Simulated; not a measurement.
# Na5ReO6, r2SCAN: a self-consistent calculation at fixed positions

Program: an electronic-structure code (development build), plane waves with its own PAW datasets. The cell is strained, with displaced atoms. It was generated, and needn't be a real material.

## Input

Lengths are in Å, energies in eV and positions fractional. Keys for the starting density, mixing and convergence are left out.

```yaml
crystal:
  lattice:
    - [2.855278, 4.404986, -0.091174]
    - [2.918734, -4.446321, 0.060886]
    - [2.068813, 0.076552, -5.420964]
  atoms:
    - { symbol: Na, position: [0.71623, 0.31591, 0.974254] }
    - { symbol: Na, position: [0.306986, 0.686694, 0.023961] }
    - { symbol: Na, position: [0.792165, 0.167268, 0.487688] }
    - { symbol: Na, position: [0.133344, 0.826377, 0.530617] }
    - { symbol: Na, position: [0.494597, 0.496737, 0.48022] }
    - { symbol: Re, position: [0.998784, 0.025976, 0.023087] }
    - { symbol: O, position: [0.65684, 0.948216, 0.207949] }
    - { symbol: O, position: [0.088762, 0.394506, 0.800258] }
    - { symbol: O, position: [0.342736, 0.075787, 0.7919] }
    - { symbol: O, position: [0.971237, 0.70269, 0.199602] }
    - { symbol: O, position: [0.776942, 0.777285, 0.821444] }
    - { symbol: O, position: [0.154361, 0.204236, 0.198761] }
kpoints:
  mp_grid: { grid: [4, 4, 4], shift: [0.0, 0.0, 0.5] }
magnetization:
  spin_polarized: false
scf:
  occupations: { method: fermi_dirac, width: 0.0375 }
  lower_state_search: "off"
hamiltonian:
  pseudopotentials: { kind: paw }
  xc: r2scan
basis:
  ecutwfc: 500
```

## Result

- Free energy: -21738.1488 eV per cell, -1811.5124 eV per atom (its zero depends on the PAW datasets)
- Energy extrapolated to zero smearing: -21738.1488 eV per cell
- Valence electrons: 96
- k-points at the start of the run: 32
- Spin: not polarised

Electrons near each atom are the smooth valence density's integral over a sphere (radii in Å: Na 1.40, Re 1.40, O 0.95). The spheres may overlap, only waves up to 11 Å⁻¹ are summed, and the values aren't ionic charges.

| Atom | Electrons |
|---|---|
| Na 1 | 9.22 |
| Na 2 | 9.06 |
| Na 3 | 8.48 |
| Na 4 | 8.54 |
| Na 5 | 8.42 |
| Re 6 | 16.04 |
| O 7 | 5.97 |
| O 8 | 5.80 |
| O 9 | 5.80 |
| O 10 | 5.91 |
| O 11 | 5.69 |
| O 12 | 6.02 |

Long-wave Fourier components of the smooth valence density, as the integral over the cell of the density times exp(-iG·r), in electrons:

| h k l | d, Å | Re | Im |
|---|---|---|---|
| 0 0 1 | 5.408 | 14.7 | -1.56 |
| 0 1 0 | 4.651 | 11.1 | -0.28 |
| 1 0 0 | 4.547 | 14.1 | 0.84 |
| 1 -1 0 | 4.423 | 4.52 | 2.18 |
| 1 0 1 | 4.215 | 12.1 | -3.13 |
| 0 1 1 | 4.189 | 8.64 | -4.05 |
| 1 -1 1 | 3.483 | 5.85 | 1.37 |
| 1 -1 -1 | 3.368 | -4.18 | 6.58 |
| 0 1 -1 | 3.103 | 2.05 | 2.84 |
| 1 0 -1 | 3.031 | 4.74 | 1.16 |
| 1 1 1 | 2.857 | -1.24 | -9.94 |
| 1 0 2 | 2.746 | -8.38 | -2.87 |
| 0 1 2 | 2.710 | 3.23 | -7.27 |
| 0 0 2 | 2.704 | 17.0 | -1.01 |

This state isn't known to be the ground state.
